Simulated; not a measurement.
# Tm4Cu4Se4Pb4, r2SCAN: a self-consistent calculation at fixed positions

Program: an electronic-structure code (development build), plane waves with its own PAW datasets. The cell is a known structure type with other elements put in, at an estimated volume. It was generated, and needn't be a real material.

## Input

Lengths are in Å, energies in eV and positions fractional. Keys for the starting density, mixing and convergence are left out.

```yaml
crystal:
  lattice:
    - [10.15426, 0.0, 0.0]
    - [0.0, 4.292243, 0.0]
    - [0.0, 0.0, 9.21359]
  atoms:
    - { symbol: Tm, position: [0.25, 0.0, 0.4623] }
    - { symbol: Tm, position: [0.75, 0.0, 0.5377] }
    - { symbol: Cu, position: [0.0925, 0.0, 0.2163] }
    - { symbol: Cu, position: [0.4075, 0.0, 0.2163] }
    - { symbol: Cu, position: [0.5925, 0.0, 0.7837] }
    - { symbol: Cu, position: [0.9075, 0.0, 0.7837] }
    - { symbol: Tm, position: [0.25, 0.0, 0.0188] }
    - { symbol: Tm, position: [0.75, 0.0, 0.9812] }
    - { symbol: Se, position: [0.0078, 0.5, 0.7659] }
    - { symbol: Se, position: [0.4922, 0.5, 0.7659] }
    - { symbol: Se, position: [0.5078, 0.5, 0.2341] }
    - { symbol: Se, position: [0.9922, 0.5, 0.2341] }
    - { symbol: Pb, position: [0.25, 0.5, 0.78217] }
    - { symbol: Pb, position: [0.75, 0.5, 0.21783] }
    - { symbol: Pb, position: [0.0, 0.5, 0.5] }
    - { symbol: Pb, position: [0.5, 0.5, 0.5] }
kpoints:
  mp_grid: { grid: [2, 4, 2], shift: [0.5, 0.5, 0.5] }
magnetization:
  spin_polarized: false
scf:
  occupations: { method: fermi_dirac, width: 0.0328 }
hamiltonian:
  pseudopotentials: { kind: paw }
  xc: r2scan
basis:
  ecutwfc: 500
```

## Result

- Free energy: -147801.0981 eV per cell, -9237.5686 eV per atom (its zero depends on the PAW datasets)
- Energy extrapolated to zero smearing: -147800.9677 eV per cell
- Valence electrons: 288
- k-points at the start of the run: 8 (the crystal's symmetry wasn't imposed)
- Spin: not polarised

Electrons near each atom are the smooth valence density's integral over a sphere (radii in Å: Tm 1.40, Cu 1.40, Se 1.40, Pb 1.40). The spheres may overlap, only waves up to 11 Å⁻¹ are summed, and the values aren't ionic charges.

| Atom | Electrons |
|---|---|
| Tm 1 | 20.81 |
| Tm 2 | 20.81 |
| Cu 3 | 18.68 |
| Cu 4 | 18.69 |
| Cu 5 | 18.69 |
| Cu 6 | 18.68 |
| Tm 7 | 21.02 |
| Tm 8 | 21.02 |
| Se 9 | 15.36 |
| Se 10 | 15.36 |
| Se 11 | 15.36 |
| Se 12 | 15.36 |
| Pb 13 | 12.34 |
| Pb 14 | 12.34 |
| Pb 15 | 12.31 |
| Pb 16 | 12.31 |

Long-wave Fourier components of the smooth valence density, as its integral over the cell times exp(-iG·r), in electrons:

| h k l | d, Å | Re | Im |
|---|---|---|---|
| 0 0 1 | 9.214 | 1.76 | 0.00 |
| 1 0 1 | 6.823 | -26.6 | 0.00 |
| 1 0 -1 | 6.823 | 26.6 | 0.00 |
| 2 0 0 | 5.077 | 3.35 | 0.00 |
| 0 0 2 | 4.607 | -41.2 | 0.00 |
| 2 0 1 | 4.447 | -14.5 | 0.00 |
| 2 0 -1 | 4.447 | -14.6 | 0.00 |
| 0 1 0 | 4.292 | 47.9 | 0.00 |
| 1 0 2 | 4.195 | 1.56 | 0.00 |
| 1 0 -2 | 4.195 | -1.56 | 0.00 |
| 0 1 1 | 3.891 | 24.3 | 0.00 |
| 0 1 -1 | 3.891 | 24.3 | 0.00 |
| 1 1 1 | 3.633 | -66.0 | 0.00 |
| 1 1 -1 | 3.633 | 66.0 | 0.00 |

This state isn't known to be the ground state.
